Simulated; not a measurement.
# MnSnIr, PBE: a self-consistent calculation at fixed positions

Program: an electronic-structure code (development build), plane waves with its own PAW datasets. The cell matches entry 1522487 of the Crystallography Open Database, at 0.994 times its volume per atom.

## Input

Lengths are in Å, energies in eV and positions fractional. Keys for the starting density, mixing and convergence are left out.

```yaml
crystal:
  lattice:
    - [0.0, 3.084669, 3.084669]
    - [3.084669, 0.0, 3.084669]
    - [3.084669, 3.084669, 0.0]
  atoms:
    - { symbol: Mn, position: [0.0, 0.0, 0.0] }
    - { symbol: Sn, position: [0.25, 0.25, 0.25] }
    - { symbol: Ir, position: [0.5, 0.5, 0.5] }
kpoints:
  mp_grid: { grid: [5, 5, 5], shift: [0.0, 0.0, 0.0] }
magnetization:
  spin_polarized: false
scf:
  occupations: { method: fermi_dirac }
  lower_state_search: "off"
hamiltonian:
  pseudopotentials: { kind: paw }
  xc: pbe
basis:
  ecutwfc: 420
```

## Result

- Free energy: -21856.0325 eV per cell, -7285.3442 eV per atom (its zero depends on the PAW datasets)
- Energy extrapolated to zero smearing: -21855.8990 eV per cell
- Valence electrons: 46
- k-points at the start of the run: 10
- Spin: not polarised

Electrons near each atom are the smooth valence density's integral over a sphere (radii in Å: Mn 1.40, Sn 1.40, Ir 1.40). The spheres may overlap, only waves up to 11 Å⁻¹ are summed, and the values aren't ionic charges.

| Atom | Electrons |
|---|---|
| Mn 1 | 14.25 |
| Sn 2 | 12.62 |
| Ir 3 | 15.85 |

Long-wave Fourier components of the smooth valence density, as its integral over the cell times exp(-iG·r), in electrons:

| h k l | d, Å | Re | Im |
|---|---|---|---|
| 0 0 1 | 3.562 | -0.13 | -9.26 |
| 0 1 0 | 3.562 | -0.13 | -9.26 |
| 1 0 0 | 3.562 | -0.13 | -9.26 |
| 1 1 1 | 3.562 | -0.13 | 9.26 |
| 0 1 1 | 3.085 | 12.4 | 0.00 |
| 1 0 1 | 3.085 | 12.4 | 0.00 |
| 1 1 0 | 3.085 | 12.4 | 0.00 |
| 0 1 -1 | 2.181 | 20.6 | 0.00 |
| 1 0 -1 | 2.181 | 20.6 | 0.00 |
| 1 1 2 | 2.181 | 20.6 | 0.00 |
| 1 2 1 | 2.181 | 20.6 | 0.00 |
| 1 -1 0 | 2.181 | 20.6 | 0.00 |
| 2 1 1 | 2.181 | 20.6 | 0.00 |
| 0 1 2 | 1.860 | 2.04 | 4.63 |

This state isn't known to be the ground state.
